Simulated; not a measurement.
# Cu5, PBE: a self-consistent calculation at fixed positions

Program: an electronic-structure code (development build), plane waves with its own PAW datasets. The cell is a crystal's, with a point defect. It was generated, and needn't be a real material.

## Input

Lengths are in Å, energies in eV and positions fractional. Keys for the starting density, mixing and convergence are left out.

```yaml
crystal:
  lattice:
    - [-0.031469, 3.304309, 3.32348]
    - [3.651564, -0.254473, 3.546484]
    - [3.563559, 3.439308, -0.166468]
  atoms:
    - { symbol: Cu, position: [0.611107, 0.652115, 0.632171] }
    - { symbol: Cu, position: [0.124333, 0.625705, 0.633977] }
    - { symbol: Cu, position: [0.620942, 0.628553, 0.127011] }
    - { symbol: Cu, position: [0.625788, 0.116328, 0.606774] }
    - { symbol: Cu, position: [0.257852, 0.265537, 0.252769] }
kpoints:
  mp_grid: { grid: [5, 4, 4], shift: [0.5, 0.0, 0.0] }
magnetization:
  spin_polarized: false
scf:
  occupations: { method: fermi_dirac }
  lower_state_search: "off"
hamiltonian:
  pseudopotentials: { kind: paw }
  xc: pbe
basis:
  ecutwfc: 420
```

## Result

- Free energy: -33123.3170 eV per cell, -6624.6634 eV per atom (its zero depends on the PAW datasets)
- Energy extrapolated to zero smearing: -33123.2894 eV per cell
- Valence electrons: 95
- k-points at the start of the run: 42
- Spin: not polarised

Electrons near each atom are the smooth valence density's integral over a sphere (radii in Å: Cu 1.40). The spheres may overlap, only waves up to 11 Å⁻¹ are summed, and the values aren't ionic charges.

| Atom | Electrons |
|---|---|
| Cu 1 | 18.55 |
| Cu 2 | 18.52 |
| Cu 3 | 18.45 |
| Cu 4 | 18.42 |
| Cu 5 | 18.06 |

Long-wave Fourier components of the smooth valence density, as its integral over the cell times exp(-iG·r), in electrons:

| h k l | d, Å | Re | Im |
|---|---|---|---|
| 0 1 0 | 4.313 | -21.8 | 9.71 |
| 0 0 1 | 4.176 | -23.6 | 6.40 |
| 1 0 0 | 3.958 | -24.7 | 5.48 |
| 1 1 1 | 3.911 | -17.4 | -9.38 |
| 0 1 1 | 3.622 | -21.9 | 1.96 |
| 1 1 0 | 3.502 | -17.3 | 2.31 |
| 1 0 1 | 3.482 | -12.4 | 1.13 |
| 0 1 -1 | 2.618 | 13.5 | -1.16 |
| 1 -1 0 | 2.551 | 13.0 | 5.39 |
| 1 2 1 | 2.534 | 13.9 | -3.68 |
| 1 0 -1 | 2.501 | 13.2 | -1.55 |
| 1 1 2 | 2.470 | 12.6 | 2.31 |
| 2 1 1 | 2.343 | 12.4 | 0.72 |
| 0 2 1 | 2.221 | 20.5 | 27.1 |

This state isn't known to be the ground state.
